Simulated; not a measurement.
# Te4PbAl2, r2SCAN: a self-consistent calculation at fixed positions

Program: an electronic-structure code (development build), plane waves with its own PAW datasets. The cell is a known structure type with other elements put in, at an estimated volume. It was generated, and needn't be a real material.

## Input

Lengths are in Å, energies in eV and positions fractional. Keys for the starting density, mixing and convergence are left out.

```yaml
crystal:
  lattice:
    - [0.0, 6.018668, 0.0]
    - [6.018668, 0.0, 0.0]
    - [3.009334, 3.009334, -6.112788]
  atoms:
    - { symbol: Te, position: [0.375, 0.375, 0.75] }
    - { symbol: Te, position: [0.625, 0.125, 0.25] }
    - { symbol: Te, position: [0.875, 0.875, 0.75] }
    - { symbol: Te, position: [0.125, 0.625, 0.25] }
    - { symbol: Pb, position: [0.0, 0.0, 0.0] }
    - { symbol: Al, position: [0.75, 0.25, 0.5] }
    - { symbol: Al, position: [0.5, 0.5, 0.0] }
kpoints:
  mp_grid: { grid: [4, 4, 3], shift: [0.0, 0.0, 0.0] }
magnetization:
  spin_polarized: false
scf:
  occupations: { method: tetrahedron }
  lower_state_search: "off"
hamiltonian:
  pseudopotentials: { kind: paw }
  xc: r2scan
basis:
  ecutwfc: 500
```

## Result

- Free energy: -40980.5925 eV per cell, -5854.3704 eV per atom (its zero depends on the PAW datasets)
- Valence electrons: 84
- k-points at the start of the run: 26
- Spin: not polarised

Electrons near each atom are the smooth valence density's integral over a sphere (radii in Å: Te 1.40, Pb 1.40, Al 1.40). The spheres may overlap, only waves up to 11 Å⁻¹ are summed, and the values aren't ionic charges.

| Atom | Electrons |
|---|---|
| Te 1 | 14.31 |
| Te 2 | 14.31 |
| Te 3 | 14.31 |
| Te 4 | 14.31 |
| Pb 5 | 12.47 |
| Al 6 | 2.06 |
| Al 7 | 2.06 |

Long-wave Fourier components of the smooth valence density, as its integral over the cell times exp(-iG·r), in electrons:

| h k l | d, Å | Re | Im |
|---|---|---|---|
| 0 0 1 | 6.113 | 11.6 | 0.00 |
| 0 1 0 | 5.400 | 9.42 | -1.65 |
| 0 1 1 | 5.400 | 9.42 | 1.65 |
| 1 0 0 | 5.400 | 9.42 | 1.65 |
| 1 0 1 | 5.400 | 9.42 | -1.65 |
| 1 1 1 | 4.256 | 9.80 | 0.00 |
| 1 -1 0 | 4.256 | 9.80 | 0.00 |
| 1 1 0 | 3.493 | 10.2 | 42.6 |
| 1 1 2 | 3.493 | 10.2 | -42.6 |
| 1 -1 1 | 3.493 | 10.2 | 42.6 |
| 1 -1 -1 | 3.493 | 10.2 | -42.6 |
| 0 1 2 | 3.374 | 7.76 | -0.55 |
| 0 1 -1 | 3.374 | 7.75 | 0.55 |
| 1 0 2 | 3.374 | 7.75 | 0.54 |

This state isn't known to be the ground state.
